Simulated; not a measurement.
# Sb6Pr2, r2SCAN: a self-consistent calculation at fixed positions

Program: an electronic-structure code (development build), plane waves with its own PAW datasets. The cell is a known structure type with other elements put in, then strained and with its atoms displaced. It was generated, and needn't be a real material.

## Input

Lengths are in Å, energies in eV and positions fractional. Keys for the starting density, mixing and convergence are left out.

```yaml
crystal:
  lattice:
    - [4.176977, 0.00463, 0.002169]
    - [2.074731, -12.411873, 0.005976]
    - [-0.002171, 0.001648, -4.188604]
  atoms:
    - { symbol: Sb, position: [0.201291, 0.403067, 0.814275] }
    - { symbol: Sb, position: [0.718462, 0.595433, 0.204635] }
    - { symbol: Sb, position: [0.969091, 0.852117, 0.205549] }
    - { symbol: Sb, position: [0.870793, 0.125925, 0.716496] }
    - { symbol: Pr, position: [0.065263, 0.658383, 0.746197] }
    - { symbol: Pr, position: [0.791199, 0.328743, 0.246685] }
    - { symbol: Sb, position: [0.387509, 0.122504, 0.240139] }
    - { symbol: Sb, position: [0.526968, 0.848327, 0.737744] }
kpoints:
  mp_grid: { grid: [5, 2, 4], shift: [0.0, 0.5, 0.0] }
magnetization:
  spin_polarized: false
scf:
  occupations: { method: fermi_dirac }
  lower_state_search: standard
hamiltonian:
  pseudopotentials: { kind: paw }
  xc: r2scan
basis:
  ecutwfc: 500
```

## Result

- Free energy: -52891.8661 eV per cell, -6611.4833 eV per atom (its zero depends on the PAW datasets)
- Energy extrapolated to zero smearing: -52891.6083 eV per cell
- Valence electrons: 116
- k-points at the start of the run: 20
- Spin: not polarised

Electrons near each atom are the smooth valence density's integral over a sphere (radii in Å: Sb 1.40, Pr 1.40). The spheres may overlap, only waves up to 11 Å⁻¹ are summed, and the values aren't ionic charges.

| Atom | Electrons |
|---|---|
| Sb 1 | 13.29 |
| Sb 2 | 13.36 |
| Sb 3 | 13.18 |
| Sb 4 | 13.13 |
| Pr 5 | 10.66 |
| Pr 6 | 10.49 |
| Sb 7 | 13.12 |
| Sb 8 | 13.21 |

Long-wave Fourier components of the smooth valence density, as its integral over the cell times exp(-iG·r), in electrons:

| h k l | d, Å | Re | Im |
|---|---|---|---|
| 0 1 0 | 12.414 | 1.24 | 2.40 |
| 0 2 0 | 6.207 | -8.36 | -1.98 |
| 0 0 1 | 4.189 | 8.14 | -0.19 |
| 0 3 0 | 4.138 | -14.8 | -6.86 |
| 1 0 0 | 4.121 | 9.74 | 9.67 |
| 1 1 0 | 4.118 | -11.8 | 2.04 |
| 0 1 -1 | 3.970 | -3.71 | 2.30 |
| 0 1 1 | 3.968 | -7.95 | 1.39 |
| 1 -1 0 | 3.732 | -0.52 | -0.62 |
| 1 2 0 | 3.726 | 4.46 | -2.69 |
| 0 2 -1 | 3.473 | 8.06 | 5.05 |
| 0 2 1 | 3.471 | -4.41 | 4.35 |
| 1 -2 0 | 3.200 | -10.3 | -4.70 |
| 1 3 0 | 3.193 | -10.8 | -2.87 |

This state isn't known to be the ground state.
